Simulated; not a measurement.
# Rb4Al2O10, r2SCAN: a self-consistent calculation at fixed positions

Program: an electronic-structure code (development build), plane waves with its own PAW datasets. The cell is a known structure type with other elements put in, at an estimated volume. It was generated, and needn't be a real material.

## Input

Lengths are in Å, energies in eV and positions fractional. Keys for the starting density, mixing and convergence are left out.

```yaml
crystal:
  lattice:
    - [0.0, 6.160537, 0.0]
    - [7.599443, -3.080269, 0.0]
    - [3.301223, 0.0, -7.009107]
  atoms:
    - { symbol: Rb, position: [0.4794, 0.9588, 0.7672] }
    - { symbol: Rb, position: [0.5206, 0.0412, 0.2328] }
    - { symbol: Rb, position: [0.8569, 0.7138, 0.613] }
    - { symbol: Rb, position: [0.1431, 0.2862, 0.387] }
    - { symbol: Al, position: [0.1693, 0.3386, 0.8407] }
    - { symbol: Al, position: [0.8307, 0.6614, 0.1593] }
    - { symbol: O, position: [0.093, 0.186, 0.1016] }
    - { symbol: O, position: [0.907, 0.814, 0.8984] }
    - { symbol: O, position: [0.2989, 0.5978, 0.7995] }
    - { symbol: O, position: [0.7011, 0.4022, 0.2005] }
    - { symbol: O, position: [0.3793, 0.2896, 0.7338] }
    - { symbol: O, position: [0.0897, 0.7104, 0.2662] }
    - { symbol: O, position: [0.6207, 0.7104, 0.2662] }
    - { symbol: O, position: [0.9103, 0.2896, 0.7338] }
    - { symbol: O, position: [0.7413, 0.0, 0.5] }
    - { symbol: O, position: [0.2587, 0.0, 0.5] }
kpoints:
  mp_grid: { grid: [3, 3, 3], shift: [0.0, 0.5, 0.5] }
magnetization:
  spin_polarized: false
scf:
  occupations: { method: gaussian, width: 0.0923 }
  lower_state_search: "off"
hamiltonian:
  pseudopotentials: { kind: paw }
  xc: r2scan
basis:
  ecutwfc: 500
```

## Result

- Free energy: -19859.0729 eV per cell, -1241.1921 eV per atom (its zero depends on the PAW datasets)
- Energy extrapolated to zero smearing: -19858.9675 eV per cell
- Valence electrons: 102
- k-points at the start of the run: 10
- Spin: not polarised

Electrons near each atom are the smooth valence density's integral over a sphere (radii in Å: Rb 1.40, Al 1.40, O 0.95). The spheres may overlap, only waves up to 11 Å⁻¹ are summed, and the values aren't ionic charges.

| Atom | Electrons |
|---|---|
| Rb 1 | 7.54 |
| Rb 2 | 7.54 |
| Rb 3 | 7.51 |
| Rb 4 | 7.51 |
| Al 5 | 3.81 |
| Al 6 | 3.81 |
| O 7 | 5.43 |
| O 8 | 5.43 |
| O 9 | 5.42 |
| O 10 | 5.42 |
| O 11 | 5.45 |
| O 12 | 5.45 |
| O 13 | 5.45 |
| O 14 | 5.45 |
| O 15 | 5.33 |
| O 16 | 5.33 |

Long-wave Fourier components of the smooth valence density, as its integral over the cell times exp(-iG·r), in electrons:

| h k l | d, Å | Re | Im |
|---|---|---|---|
| 0 0 1 | 7.009 | -8.75 | 0.00 |
| 0 1 0 | 6.875 | 9.93 | 0.00 |
| 0 1 1 | 6.478 | -7.89 | 0.00 |
| 1 0 0 | 5.622 | 3.16 | 0.00 |
| 1 -1 0 | 5.622 | 3.16 | 0.00 |
| 1 0 1 | 4.814 | 5.13 | 0.00 |
| 1 -1 -1 | 4.814 | 5.13 | 0.00 |
| 0 1 -1 | 4.110 | -6.42 | 0.00 |
| 1 -1 1 | 4.054 | -4.33 | 0.00 |
| 1 0 -1 | 4.054 | -4.33 | 0.00 |
| 0 1 2 | 3.857 | 7.45 | 0.00 |
| 1 -2 -1 | 3.841 | -2.92 | 0.00 |
| 1 1 1 | 3.841 | -2.92 | 0.00 |
| 0 2 1 | 3.790 | -13.2 | 0.00 |

This state isn't known to be the ground state.
